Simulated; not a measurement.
# Ni2Bi2As2, a composed functional: a self-consistent calculation at fixed positions

Program: an electronic-structure code (development build), plane waves with its own PAW datasets. The cell is a known structure type with other elements put in, at an estimated volume. It was generated, and needn't be a real material.

## Input

Lengths are in Å, energies in eV and positions fractional. Keys for the starting density, mixing and convergence are left out.

```yaml
crystal:
  lattice:
    - [4.03941982, 0.0, 0.0]
    - [0.0, 4.03941982, 0.0]
    - [0.0, 0.0, 6.98088725]
  atoms:
    - { symbol: Ni, position: [0.0, 0.0, 0.0], spin: 2.0 }
    - { symbol: Ni, position: [0.5, 0.5, 0.0], spin: 2.0 }
    - { symbol: Bi, position: [0.0, 0.5, 0.75], spin: 0.0 }
    - { symbol: Bi, position: [0.5, 0.0, 0.25], spin: 0.0 }
    - { symbol: As, position: [0.0, 0.5, 0.357], spin: 0.0 }
    - { symbol: As, position: [0.5, 0.0, 0.643], spin: 0.0 }
kpoints:
  mp_grid: { grid: [3, 3, 2], shift: [0, 0, 0] }
magnetization:
  spin_polarized: true
scf:
  occupations: { method: fermi_dirac }
hamiltonian:
  pseudopotentials: { kind: paw }
  xc:
    exchange: pbe
    correlation: pbe
    exx: { coeff: 0.111, omega: 0.316 }
basis:
  ecutwfc: 420
```

## Result

The hybrid ran on the mesh above. Its free energy and density were then corrected to a 5×5×3 mesh, by adding the change that a PBE run showed between the two meshes.

- Free energy: -46184.5012 eV per cell, -7697.4169 eV per atom (its zero depends on the PAW datasets)
- Valence electrons: 96
- k-points at the start of the run: 6
- Spin: collinear, with every site's spin moment under 0.01 μB

Electrons near each atom are the smooth valence density's integral over a sphere (radii in Å: Ni 1.38, Bi 1.40, As 1.40). The spheres may overlap, only waves up to 11 Å⁻¹ are summed, and the values aren't ionic charges.

| Atom | Electrons |
|---|---|
| Ni 1 | 17.51 |
| Ni 2 | 17.51 |
| Bi 3 | 12.96 |
| Bi 4 | 12.96 |
| As 5 | 13.90 |
| As 6 | 13.90 |

Long-wave Fourier components of the smooth valence density, as its integral over the cell times exp(-iG·r), in electrons:

| h k l | d, Å | Re | Im |
|---|---|---|---|
| 0 0 1 | 6.981 | 16.9 | 0.00 |
| 0 1 1 | 3.496 | 0.00 | -1.06 |
| 0 1 -1 | 3.496 | 0.00 | 1.06 |
| 1 0 1 | 3.496 | 0.00 | 1.06 |
| 1 0 -1 | 3.496 | 0.00 | -1.06 |
| 0 0 2 | 3.490 | 6.04 | 0.00 |
| 1 1 0 | 2.856 | -7.58 | 0.00 |
| 1 -1 0 | 2.856 | -7.58 | 0.00 |
| 1 1 1 | 2.644 | 36.9 | 0.00 |
| 1 1 -1 | 2.644 | 36.9 | 0.00 |
| 1 -1 1 | 2.644 | 36.9 | 0.00 |
| 1 -1 -1 | 2.644 | 36.9 | 0.00 |
| 0 1 2 | 2.641 | 0.00 | -17.8 |
| 0 1 -2 | 2.641 | 0.00 | 17.8 |

This state isn't known to be the ground state.
